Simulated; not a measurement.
# PrNi2B2, r2SCAN with spin-orbit coupling: a self-consistent calculation at fixed positions

Program: an electronic-structure code (development build), plane waves with its own PAW datasets. The cell is a known structure type with other elements put in, then strained and with its atoms displaced. It was generated, and needn't be a real material.

## Input

Lengths are in Å, energies in eV and positions fractional. Keys for the starting density, mixing and convergence are left out.

```yaml
crystal:
  lattice:
    - [0.026193, 3.530743, 0.027506]
    - [3.601525, 0.026193, -0.074145]
    - [1.916376, 1.740436, -4.970779]
  atoms:
    - { symbol: Pr, position: [0.002561, 0.005507, 0.999288], spin: 2, spin_axis: [0.00742, 0.99994, 0.00779] }
    - { symbol: Ni, position: [0.74843, 0.217336, 0.526016], spin: 2, spin_axis: [0.00742, 0.99994, 0.00779] }
    - { symbol: Ni, position: [0.220241, 0.763005, 0.489516], spin: 2, spin_axis: [0.00742, 0.99994, 0.00779] }
    - { symbol: B, position: [0.373225, 0.345473, 0.28093] }
    - { symbol: B, position: [0.659327, 0.668858, 0.759567] }
kpoints:
  mp_grid: { grid: [5, 5, 4], shift: [0.0, 0.0, 0.0] }
magnetization:
  noncollinear: true
  spin_orbit: true
scf:
  occupations: { method: fermi_dirac }
hamiltonian:
  pseudopotentials: { kind: paw_fr }
  xc: r2scan
basis:
  ecutwfc: 500
```

## Result

- Free energy: -18935.1871 eV per cell, -3787.0374 eV per atom (its zero depends on the PAW datasets)
- Energy extrapolated to zero smearing: -18935.1272 eV per cell
- Valence electrons: 55
- k-points at the start of the run: 100
- Spin: spinor wavefunctions
- Total spin moment of the cell: about (0.0, 2.5, 0.0) μB

Electrons near each atom are the smooth valence density's integral over a sphere (radii in Å: Pr 1.40, Ni 1.38, B 1.15). The spheres may overlap, only waves up to 11 Å⁻¹ are summed, and the values aren't ionic charges. The spin moments are the program's own, under a smooth weight round each atom that overlaps its neighbours', so an atom can show some of a neighbour's spin and they needn't add up to the total.

| Atom | Electrons | Spin moment (x, y, z), μB |
|---|---|---|
| Pr 1 | 10.56 | 0.01, 1.84, 0.01 |
| Ni 2 | 18.25 | 0.00, 0.14, 0.00 |
| Ni 3 | 18.21 | 0.00, 0.13, 0.00 |
| B 4 | 2.79 | 0.00, 0.03, 0.00 |
| B 5 | 2.87 | 0.00, 0.05, 0.00 |

Long-wave Fourier components of the smooth valence density, as its integral over the cell times exp(-iG·r), in electrons:

| h k l | d, Å | Re | Im |
|---|---|---|---|
| 0 0 1 | 4.944 | -23.0 | 1.65 |
| 0 1 1 | 3.428 | 3.16 | 0.26 |
| 1 0 0 | 3.341 | 7.00 | 0.38 |
| 0 1 0 | 3.338 | 8.91 | 0.13 |
| 1 0 1 | 3.308 | -1.68 | 0.20 |
| 1 1 1 | 2.539 | -18.6 | -3.52 |
| 1 -1 0 | 2.501 | -18.0 | -0.92 |
| 0 1 2 | 2.482 | 3.09 | -0.39 |
| 0 0 2 | 2.472 | 25.8 | -1.78 |
| 1 0 -1 | 2.429 | 6.00 | 0.05 |
| 1 0 2 | 2.390 | 12.4 | -0.46 |
| 0 1 -1 | 2.382 | -0.86 | -0.71 |
| 1 1 2 | 2.275 | 26.4 | 1.16 |
| 1 -1 -1 | 2.269 | 26.2 | 2.01 |

This state isn't known to be the ground state. An open f shell has many self-consistent states, and a run often ends in a higher one.
